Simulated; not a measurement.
# ScO2Cu, a composed functional: a self-consistent calculation at fixed positions

Program: an electronic-structure code (development build), plane waves with its own PAW datasets. The cell is strained, with displaced atoms. It was generated, and needn't be a real material.

## Input

Lengths are in Å, energies in eV and positions fractional. Keys for the starting density, mixing and convergence are left out.

```yaml
crystal:
  lattice:
    - [1.621421, 2.812695, -0.004422]
    - [-1.628048, 2.816521, 0.002666]
    - [-1.638397, 0.938316, 5.766369]
  atoms:
    - { symbol: Sc, position: [0.530511, 0.9525, 0.517692] }
    - { symbol: O, position: [0.100975, 0.785805, 0.320449] }
    - { symbol: O, position: [0.904275, 0.210837, 0.688419] }
    - { symbol: Cu, position: [0.018708, 0.988799, 0.005219], spin: 1.0 }
kpoints:
  mp_grid: { grid: [4, 4, 2], shift: [0, 0, 0] }
magnetization:
  spin_polarized: true
scf:
  occupations: { method: methfessel_paxton, width: 0.0626 }
hamiltonian:
  pseudopotentials: { kind: paw }
  xc:
    exchange: pbe
    correlation: pbe
    exx: { coeff: 0.462, omega: 0.32 }
basis:
  ecutwfc: 420
```

## Result

The hybrid ran on the mesh above. Its free energy and density were then corrected to a 6×7×3 mesh, by adding the change that a PBE run showed between the two meshes.

- Free energy: -9899.0218 eV per cell, -2474.7555 eV per atom (its zero depends on the PAW datasets)
- Valence electrons: 42
- k-points at the start of the run: 20
- Spin: collinear, with every site's spin moment under 0.01 μB

Electrons near each atom are the smooth valence density's integral over a sphere (radii in Å: Sc 1.40, O 0.95, Cu 1.40). The spheres may overlap, only waves up to 11 Å⁻¹ are summed, and the values aren't ionic charges.

| Atom | Electrons |
|---|---|
| Sc 1 | 9.75 |
| O 2 | 5.81 |
| O 3 | 5.85 |
| Cu 4 | 19.11 |

Long-wave Fourier components of the smooth valence density, as its integral over the cell times exp(-iG·r), in electrons:

| h k l | d, Å | Re | Im |
|---|---|---|---|
| 0 0 1 | 5.763 | 3.97 | 0.51 |
| 0 0 2 | 2.881 | 14.3 | -1.93 |
| 0 1 1 | 2.782 | 15.3 | -0.67 |
| 1 1 0 | 2.778 | 14.9 | -1.33 |
| 1 0 0 | 2.773 | 15.4 | -0.65 |
| 1 0 -1 | 2.677 | 21.1 | -1.61 |
| 1 1 1 | 2.676 | 21.9 | -1.20 |
| 0 1 0 | 2.676 | 21.1 | 2.62 |
| 0 1 2 | 2.364 | 11.3 | 0.76 |
| 1 1 -1 | 2.359 | 11.0 | 0.73 |
| 1 0 1 | 2.352 | 11.0 | -3.12 |
| 1 0 -2 | 2.186 | 1.02 | -1.07 |
| 1 1 2 | 2.182 | 0.87 | -0.42 |
| 0 1 -1 | 2.180 | 1.31 | -0.80 |

This state isn't known to be the ground state.
